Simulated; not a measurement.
# ZrSrO3, r2SCAN: a self-consistent calculation at fixed positions

Program: an electronic-structure code (development build), plane waves with its own PAW datasets. The cell is a slab in vacuum. It was generated, and needn't be a real material.

## Input

Lengths are in Å, energies in eV and positions fractional. Keys for the starting density, mixing and convergence are left out.

```yaml
crystal:
  lattice:
    - [4.193354, 0.0, 0.0]
    - [-0.008599, -5.951509, 0.0]
    - [0.0, 0.0, 13.240322]
  atoms:
    - { symbol: Zr, position: [0.989329, 0.900119, 0.043939] }
    - { symbol: Sr, position: [0.513326, 0.382906, 0.065304] }
    - { symbol: O, position: [0.010252, 0.125467, 0.165517] }
    - { symbol: O, position: [0.518076, 0.862546, 0.056543] }
    - { symbol: O, position: [0.012167, 0.620437, 0.173351] }
kpoints:
  mp_grid: { grid: [4, 3, 1], shift: [0.5, 0.5, 0.0] }
magnetization:
  spin_polarized: false
scf:
  occupations: { method: fermi_dirac }
  lower_state_search: "off"
hamiltonian:
  pseudopotentials: { kind: paw }
  xc: r2scan
basis:
  ecutwfc: 500
```

## Result

- Free energy: -9456.0161 eV per cell, -1891.2032 eV per atom (its zero depends on the PAW datasets)
- Energy extrapolated to zero smearing: -9455.9947 eV per cell
- Valence electrons: 40
- k-points at the start of the run: 6
- Spin: not polarised

Electrons near each atom are the smooth valence density's integral over a sphere (radii in Å: Zr 1.40, Sr 1.40, O 0.95). The spheres may overlap, only waves up to 11 Å⁻¹ are summed, and the values aren't ionic charges.

| Atom | Electrons |
|---|---|
| Zr 1 | 10.10 |
| Sr 2 | 7.92 |
| O 3 | 5.46 |
| O 4 | 5.67 |
| O 5 | 5.36 |

Long-wave Fourier components of the smooth valence density, as its integral over the cell times exp(-iG·r), in electrons:

| h k l | d, Å | Re | Im |
|---|---|---|---|
| 0 0 1 | 13.240 | 30.7 | -19.7 |
| 0 0 2 | 6.620 | 12.0 | -24.9 |
| 0 1 0 | 5.952 | 5.66 | 4.73 |
| 0 1 1 | 5.428 | 6.72 | 3.54 |
| 0 1 -1 | 5.428 | 4.69 | 5.37 |
| 0 1 2 | 4.426 | 7.03 | 1.65 |
| 0 1 -2 | 4.426 | 3.68 | 6.20 |
| 0 0 3 | 4.413 | -0.36 | -16.5 |
| 1 0 0 | 4.193 | 6.83 | 0.94 |
| 1 0 1 | 3.998 | 1.77 | -5.82 |
| 1 0 -1 | 3.998 | 1.96 | 8.19 |
| 0 1 3 | 3.545 | 6.31 | -0.05 |
| 0 1 -3 | 3.545 | 1.84 | 7.03 |
| 1 0 2 | 3.542 | -6.52 | -3.35 |

This state isn't known to be the ground state.
